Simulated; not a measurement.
# Ba4Mg2P4, Hartree-Fock: a self-consistent calculation at fixed positions

Program: an electronic-structure code (development build), plane waves with its own PAW datasets. The cell is a known structure type with other elements put in, then strained and with its atoms displaced. It was generated, and needn't be a real material.

## Input

Lengths are in Å, energies in eV and positions fractional. Keys for the starting density, mixing and convergence are left out.

```yaml
crystal:
  lattice:
    - [-0.091305, -0.005069, 6.389671]
    - [6.845084, 0.009792, -0.096611]
    - [3.477694, 6.559942, -3.248344]
  atoms:
    - { symbol: Ba, position: [0.343229, 0.842453, 0.712483] }
    - { symbol: Ba, position: [0.6579, 0.164591, 0.287363] }
    - { symbol: Ba, position: [0.132113, 0.537365, 0.268772] }
    - { symbol: Ba, position: [0.839656, 0.476687, 0.698339] }
    - { symbol: Mg, position: [0.231873, 0.015033, 0.966251] }
    - { symbol: Mg, position: [0.756981, 0.996792, 0.998266] }
    - { symbol: P, position: [0.115913, 0.088963, 0.21811] }
    - { symbol: P, position: [0.898439, 0.912614, 0.787362] }
    - { symbol: P, position: [0.385201, 0.309355, 0.782464] }
    - { symbol: P, position: [0.596548, 0.69698, 0.208502] }
kpoints:
  mp_grid: { grid: [2, 2, 2], shift: [0, 0, 0] }
magnetization:
  spin_polarized: false
scf:
  occupations: { method: fermi_dirac }
hamiltonian:
  pseudopotentials: { kind: paw }
  xc: hf
basis:
  ecutwfc: 420
```

## Result

The hybrid ran on the mesh above. Its free energy and density were then corrected to a 3×3×3 mesh, by adding the change that a PBE run showed between the two meshes.

- Free energy: -30336.9857 eV per cell, -3033.6986 eV per atom (its zero depends on the PAW datasets)
- Valence electrons: 80
- k-points at the start of the run: 8
- Spin: not polarised

Electrons near each atom are the smooth valence density's integral over a sphere (radii in Å: Ba 1.40, Mg 1.40, P 1.39). The spheres may overlap, only waves up to 11 Å⁻¹ are summed, and the values aren't ionic charges.

| Atom | Electrons |
|---|---|
| Ba 1 | 7.33 |
| Ba 2 | 7.31 |
| Ba 3 | 7.32 |
| Ba 4 | 7.31 |
| Mg 5 | 9.32 |
| Mg 6 | 9.18 |
| P 7 | 4.61 |
| P 8 | 4.72 |
| P 9 | 4.63 |
| P 10 | 4.62 |

Long-wave Fourier components of the smooth valence density, as its integral over the cell times exp(-iG·r), in electrons:

| h k l | d, Å | Re | Im |
|---|---|---|---|
| 0 0 1 | 6.553 | 15.0 | 1.61 |
| 0 1 1 | 6.073 | 14.0 | 2.07 |
| 0 1 0 | 6.059 | 15.5 | -0.19 |
| 1 0 -1 | 5.745 | -0.95 | -0.41 |
| 1 0 0 | 5.739 | 2.03 | 0.12 |
| 1 -1 -1 | 4.737 | -2.01 | -0.31 |
| 1 1 0 | 4.605 | 0.19 | -0.56 |
| 1 -1 -2 | 3.845 | 5.99 | -0.48 |
| 1 -1 0 | 3.833 | -3.95 | -0.83 |
| 1 1 1 | 3.769 | 7.92 | 1.34 |
| 1 1 -1 | 3.766 | -7.30 | 0.67 |
| 0 1 2 | 3.687 | 19.9 | 4.44 |
| 0 1 -1 | 3.677 | 20.0 | -2.15 |
| 1 0 -2 | 3.608 | -2.04 | 1.24 |

This state isn't known to be the ground state.
